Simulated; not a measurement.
# SnLi5, PBE0: a self-consistent calculation at fixed positions

Program: an electronic-structure code (development build), plane waves with its own PAW datasets. The cell is a crystal's, with a point defect. It was generated, and needn't be a real material.

## Input

Lengths are in Å, energies in eV and positions fractional. Keys for the starting density, mixing and convergence are left out.

```yaml
crystal:
  lattice:
    - [2.448261, 4.215626, -0.011922]
    - [-2.38192, 4.177324, 0.001188]
    - [-0.040397, -2.806292, 6.810029]
  atoms:
    - { symbol: Sn, position: [0.059801, 0.05479, 0.207238] }
    - { symbol: Li, position: [0.522317, 0.482933, 0.511391] }
    - { symbol: Li, position: [0.216836, 0.23266, 0.655877] }
    - { symbol: Li, position: [0.780424, 0.799792, 0.371135] }
    - { symbol: Li, position: [0.328097, 0.374203, 0.061466] }
    - { symbol: Li, position: [0.644929, 0.619819, 0.935566] }
kpoints:
  mp_grid: { grid: [3, 3, 2], shift: [0, 0, 0] }
magnetization:
  spin_polarized: false
scf:
  occupations: { method: fermi_dirac, width: 0.0392 }
hamiltonian:
  pseudopotentials: { kind: paw }
  xc: pbe0
basis:
  ecutwfc: 420
```

## Result

The hybrid ran on the mesh above. Its free energy and density were then corrected to a 5×5×3 mesh, by adding the change that a PBE run showed between the two meshes.

- Free energy: -7052.0537 eV per cell, -1175.3423 eV per atom (its zero depends on the PAW datasets)
- Valence electrons: 29
- k-points at the start of the run: 10
- Spin: not polarised

Electrons near each atom are the smooth valence density's integral over a sphere (radii in Å: Sn 1.40, Li 1.40). The spheres may overlap, only waves up to 11 Å⁻¹ are summed, and the values aren't ionic charges.

| Atom | Electrons |
|---|---|
| Sn 1 | 12.16 |
| Li 2 | 2.45 |
| Li 3 | 2.44 |
| Li 4 | 2.53 |
| Li 5 | 2.57 |
| Li 6 | 2.43 |

Long-wave Fourier components of the smooth valence density, as its integral over the cell times exp(-iG·r), in electrons:

| h k l | d, Å | Re | Im |
|---|---|---|---|
| 0 0 1 | 6.806 | 2.28 | -11.5 |
| 1 0 0 | 4.123 | 6.01 | -3.60 |
| 1 1 -1 | 4.112 | 5.21 | 5.25 |
| 0 1 0 | 4.077 | 5.36 | -3.77 |
| 1 0 -1 | 3.904 | 3.65 | 7.32 |
| 1 1 0 | 3.878 | 4.97 | -6.26 |
| 0 1 -1 | 3.846 | 2.39 | 8.41 |
| 0 0 2 | 3.403 | -4.01 | -4.72 |
| 1 1 -2 | 3.245 | -1.76 | 8.27 |
| 1 0 1 | 3.241 | 0.18 | -9.39 |
| 0 1 1 | 3.229 | 0.03 | -8.96 |
| 1 0 -2 | 2.942 | -2.63 | 6.80 |
| 1 1 1 | 2.923 | -1.41 | -7.27 |
| 0 1 -2 | 2.909 | -3.51 | 5.73 |

This state isn't known to be the ground state.
